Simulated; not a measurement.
# Se2Cu, PBE: a self-consistent calculation at fixed positions

Program: an electronic-structure code (development build), plane waves with its own PAW datasets. The cell is a known structure type with other elements put in, then strained and with its atoms displaced. It was generated, and needn't be a real material.

## Input

Lengths are in Å, energies in eV and positions fractional. Keys for the starting density, mixing and convergence are left out.

```yaml
crystal:
  lattice:
    - [1.854581, 3.212542, -0.000398]
    - [-1.855527, 3.213089, -0.001361]
    - [0.001249, -0.001318, 4.811292]
  atoms:
    - { symbol: Se, position: [0.286123, 0.463934, 0.186535] }
    - { symbol: Se, position: [0.596864, 0.711872, 0.724201] }
    - { symbol: Cu, position: [0.016272, 0.993562, 0.012583] }
kpoints:
  mp_grid: { grid: [6, 6, 4], shift: [0.0, 0.0, 0.0] }
magnetization:
  spin_polarized: false
scf:
  occupations: { method: cold, width: 0.1331 }
  lower_state_search: "off"
hamiltonian:
  pseudopotentials: { kind: paw }
  xc: pbe
basis:
  ecutwfc: 420
```

## Result

- Free energy: -17561.3537 eV per cell, -5853.7846 eV per atom (its zero depends on the PAW datasets)
- Energy extrapolated to zero smearing: -17561.3539 eV per cell
- Valence electrons: 51
- k-points at the start of the run: 76
- Spin: not polarised

Electrons near each atom are the smooth valence density's integral over a sphere (radii in Å: Se 1.40, Cu 1.40). The spheres may overlap, only waves up to 11 Å⁻¹ are summed, and the values aren't ionic charges.

| Atom | Electrons |
|---|---|
| Se 1 | 15.58 |
| Se 2 | 14.89 |
| Cu 3 | 19.48 |

Long-wave Fourier components of the smooth valence density, as its integral over the cell times exp(-iG·r), in electrons:

| h k l | d, Å | Re | Im |
|---|---|---|---|
| 0 0 1 | 4.811 | 19.9 | -0.45 |
| 0 1 0 | 3.213 | 1.27 | 9.06 |
| 1 1 0 | 3.213 | 10.9 | -0.14 |
| 1 0 0 | 3.213 | 3.07 | -6.10 |
| 0 1 -1 | 2.673 | 21.8 | -7.35 |
| 1 1 -1 | 2.672 | -4.20 | 9.25 |
| 1 0 1 | 2.672 | -0.70 | -13.3 |
| 1 0 -1 | 2.671 | 28.8 | 0.98 |
| 0 1 1 | 2.671 | -1.32 | 3.73 |
| 1 1 1 | 2.671 | 32.5 | -0.10 |
| 0 0 2 | 2.406 | -2.46 | -11.6 |
| 0 1 -2 | 1.927 | 16.5 | -9.29 |
| 1 1 -2 | 1.926 | 10.3 | 1.65 |
| 1 0 2 | 1.926 | 13.7 | 1.30 |

This state isn't known to be the ground state.
